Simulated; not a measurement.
# Tm2SO2, r2SCAN: a self-consistent calculation at fixed positions

Program: an electronic-structure code (development build), plane waves with its own PAW datasets. The cell matches entry 8104155 of the Crystallography Open Database, at 1.000 times its volume per atom.

## Input

Lengths are in Å, energies in eV and positions fractional. Keys for the starting density, mixing and convergence are left out.

```yaml
crystal:
  lattice:
    - [3.74332773, 0.0, 0.0]
    - [-1.87166386, 3.24181382, 0.0]
    - [0.0, 0.0, 6.52357113]
  atoms:
    - { symbol: Tm, position: [0.3333, 0.6667, 0.2818] }
    - { symbol: Tm, position: [0.6667, 0.3333, 0.7182] }
    - { symbol: S, position: [0.0, 0.0, 0.0] }
    - { symbol: O, position: [0.3333, 0.6667, 0.629] }
    - { symbol: O, position: [0.6667, 0.3333, 0.371] }
kpoints:
  mp_grid: { grid: [6, 6, 3], shift: [0.0, 0.0, 0.5] }
magnetization:
  spin_polarized: false
scf:
  occupations: { method: fermi_dirac }
  lower_state_search: standard
hamiltonian:
  pseudopotentials: { kind: paw }
  xc: r2scan
basis:
  ecutwfc: 500
```

## Result

- Free energy: -27896.7430 eV per cell, -5579.3486 eV per atom (its zero depends on the PAW datasets)
- Energy extrapolated to zero smearing: -27896.4385 eV per cell
- Valence electrons: 64
- k-points at the start of the run: 34
- Spin: not polarised

Electrons near each atom are the smooth valence density's integral over a sphere (radii in Å: Tm 1.40, S 1.32, O 0.95). The spheres may overlap, only waves up to 11 Å⁻¹ are summed, and the values aren't ionic charges.

| Atom | Electrons |
|---|---|
| Tm 1 | 20.98 |
| Tm 2 | 20.98 |
| S 3 | 5.41 |
| O 4 | 5.75 |
| O 5 | 5.75 |

Long-wave Fourier components of the smooth valence density, as its integral over the cell times exp(-iG·r), in electrons:

| h k l | d, Å | Re | Im |
|---|---|---|---|
| 0 0 1 | 6.524 | -11.0 | 0.00 |
| 0 0 2 | 3.262 | -27.7 | 0.00 |
| 1 -1 0 | 3.242 | -18.2 | 0.00 |
| 0 1 0 | 3.242 | -18.2 | 0.00 |
| 1 0 0 | 3.242 | -18.2 | 0.00 |
| 1 -1 1 | 2.903 | 29.2 | 0.00 |
| 1 -1 -1 | 2.903 | -11.8 | 0.00 |
| 1 0 1 | 2.903 | -11.8 | 0.00 |
| 1 0 -1 | 2.903 | 29.2 | 0.00 |
| 0 1 1 | 2.903 | 29.2 | 0.00 |
| 0 1 -1 | 2.903 | -11.8 | 0.00 |
| 1 -1 2 | 2.299 | 11.1 | 0.00 |
| 1 -1 -2 | 2.299 | 16.2 | 0.00 |
| 0 1 2 | 2.299 | 11.1 | 0.00 |

This state isn't known to be the ground state.
